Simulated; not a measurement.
# CaAu2Ge2, a composed functional: a self-consistent calculation at fixed positions

Program: an electronic-structure code (development build), plane waves with its own PAW datasets. The cell is strained, with displaced atoms. It was generated, and needn't be a real material.

## Input

Lengths are in Å, energies in eV and positions fractional. Keys for the starting density, mixing and convergence are left out.

```yaml
crystal:
  lattice:
    - [-0.019377, 4.415324, 0.00169]
    - [4.405055, -0.019377, 0.003514]
    - [2.188781, 2.196022, -5.082061]
  atoms:
    - { symbol: Ca, position: [0.018635, 0.006709, 0.997549] }
    - { symbol: Au, position: [0.734404, 0.23858, 0.509505] }
    - { symbol: Au, position: [0.250526, 0.757334, 0.498591] }
    - { symbol: Ge, position: [0.386136, 0.402632, 0.231467] }
    - { symbol: Ge, position: [0.625343, 0.605638, 0.760766] }
kpoints:
  mp_grid: { grid: [5, 5, 4], shift: [0.5, 0.0, 0.0] }
magnetization:
  spin_polarized: false
scf:
  occupations: { method: fermi_dirac }
  lower_state_search: "off"
hamiltonian:
  pseudopotentials: { kind: paw }
  xc: { exchange: { b88: 0.76, pbe: 0.24 }, correlation: pbe }
basis:
  ecutwfc: 420
```

## Result

- Free energy: -36789.2853 eV per cell, -7357.8571 eV per atom (its zero depends on the PAW datasets)
- Energy extrapolated to zero smearing: -36789.2633 eV per cell
- Valence electrons: 76
- k-points at the start of the run: 51
- Spin: not polarised

Electrons near each atom are the smooth valence density's integral over a sphere (radii in Å: Ca 1.40, Au 1.40, Ge 1.40). The spheres may overlap, only waves up to 11 Å⁻¹ are summed, and the values aren't ionic charges.

| Atom | Electrons |
|---|---|
| Ca 1 | 8.40 |
| Au 2 | 18.01 |
| Au 3 | 18.01 |
| Ge 4 | 13.16 |
| Ge 5 | 13.23 |

Long-wave Fourier components of the smooth valence density, as its integral over the cell times exp(-iG·r), in electrons:

| h k l | d, Å | Re | Im |
|---|---|---|---|
| 0 0 1 | 5.085 | -21.7 | 0.98 |
| 1 0 0 | 4.051 | -10.9 | -0.30 |
| 1 0 1 | 4.049 | -9.36 | -0.50 |
| 0 1 0 | 4.044 | -9.34 | 0.19 |
| 0 1 1 | 4.040 | -8.70 | -0.15 |
| 1 -1 0 | 3.132 | 1.11 | -1.48 |
| 1 1 1 | 3.105 | 1.20 | -2.41 |
| 1 0 -1 | 2.690 | 17.8 | -1.20 |
| 0 1 -1 | 2.688 | 12.4 | -0.84 |
| 1 0 2 | 2.688 | 16.1 | -0.30 |
| 0 1 2 | 2.684 | 17.1 | 0.23 |
| 1 -1 1 | 2.667 | 29.5 | -0.05 |
| 1 -1 -1 | 2.666 | 25.4 | 0.81 |
| 1 1 0 | 2.652 | 28.7 | 0.25 |

This state isn't known to be the ground state.
